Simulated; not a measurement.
# Ce5S5, r2SCAN: a self-consistent calculation at fixed positions

Program: an electronic-structure code (development build), plane waves with its own PAW datasets. The cell is a slab in vacuum. It was generated, and needn't be a real material.

## Input

Lengths are in Å, energies in eV and positions fractional. Keys for the starting density, mixing and convergence are left out.

```yaml
crystal:
  lattice:
    - [4.056907, 0.0, 0.0]
    - [2.001248, 3.422646, 0.0]
    - [0.0, 0.0, 31.643647]
  atoms:
    - { symbol: Ce, position: [0.061233, 0.159036, 0.026272] }
    - { symbol: Ce, position: [0.520043, 0.375105, 0.13388] }
    - { symbol: Ce, position: [0.853174, 0.665318, 0.232049] }
    - { symbol: Ce, position: [0.296209, 0.891266, 0.346129] }
    - { symbol: Ce, position: [0.682259, 0.205622, 0.446889] }
    - { symbol: S, position: [0.751585, 0.703303, 0.081076] }
    - { symbol: S, position: [0.253979, 0.988145, 0.184984] }
    - { symbol: S, position: [0.592783, 0.293284, 0.279947] }
    - { symbol: S, position: [0.883556, 0.678832, 0.391321] }
    - { symbol: S, position: [0.278814, 0.919893, 0.494946] }
kpoints:
  mp_grid: { grid: [5, 5, 1], shift: [0.0, 0.0, 0.0] }
magnetization:
  spin_polarized: false
scf:
  occupations: { method: fermi_dirac }
  lower_state_search: standard
hamiltonian:
  pseudopotentials: { kind: paw }
  xc: r2scan
basis:
  ecutwfc: 500
```

## Result

- Free energy: -37494.8255 eV per cell, -3749.4826 eV per atom (its zero depends on the PAW datasets)
- Energy extrapolated to zero smearing: -37494.4086 eV per cell
- Valence electrons: 90
- k-points at the start of the run: 13
- Spin: not polarised

Electrons near each atom are the smooth valence density's integral over a sphere (radii in Å: Ce 1.40, S 1.32). The spheres may overlap, only waves up to 11 Å⁻¹ are summed, and the values aren't ionic charges.

| Atom | Electrons |
|---|---|
| Ce 1 | 9.33 |
| Ce 2 | 9.44 |
| Ce 3 | 9.48 |
| Ce 4 | 9.42 |
| Ce 5 | 9.40 |
| S 6 | 5.57 |
| S 7 | 5.64 |
| S 8 | 5.50 |
| S 9 | 5.68 |
| S 10 | 5.35 |

Long-wave Fourier components of the smooth valence density, as its integral over the cell times exp(-iG·r), in electrons:

| h k l | d, Å | Re | Im |
|---|---|---|---|
| 0 0 1 | 31.644 | -1.16 | -54.4 |
| 0 0 2 | 15.822 | 3.99 | -0.95 |
| 0 0 3 | 10.548 | -3.33 | -17.5 |
| 0 0 4 | 7.911 | 3.59 | 3.20 |
| 0 0 5 | 6.329 | 2.72 | -9.59 |
| 0 0 6 | 5.274 | 3.57 | -2.94 |
| 0 0 7 | 4.521 | -2.24 | -5.68 |
| 0 0 8 | 3.955 | 7.11 | 2.31 |
| 0 0 9 | 3.516 | 4.99 | -13.1 |
| 1 0 0 | 3.502 | -2.04 | 3.78 |
| 1 0 1 | 3.481 | 7.62 | 3.32 |
| 1 0 -1 | 3.481 | 0.35 | -3.36 |
| 1 1 0 | 3.478 | 3.87 | -6.87 |
| 1 1 1 | 3.457 | -5.25 | -4.08 |

This state isn't known to be the ground state.
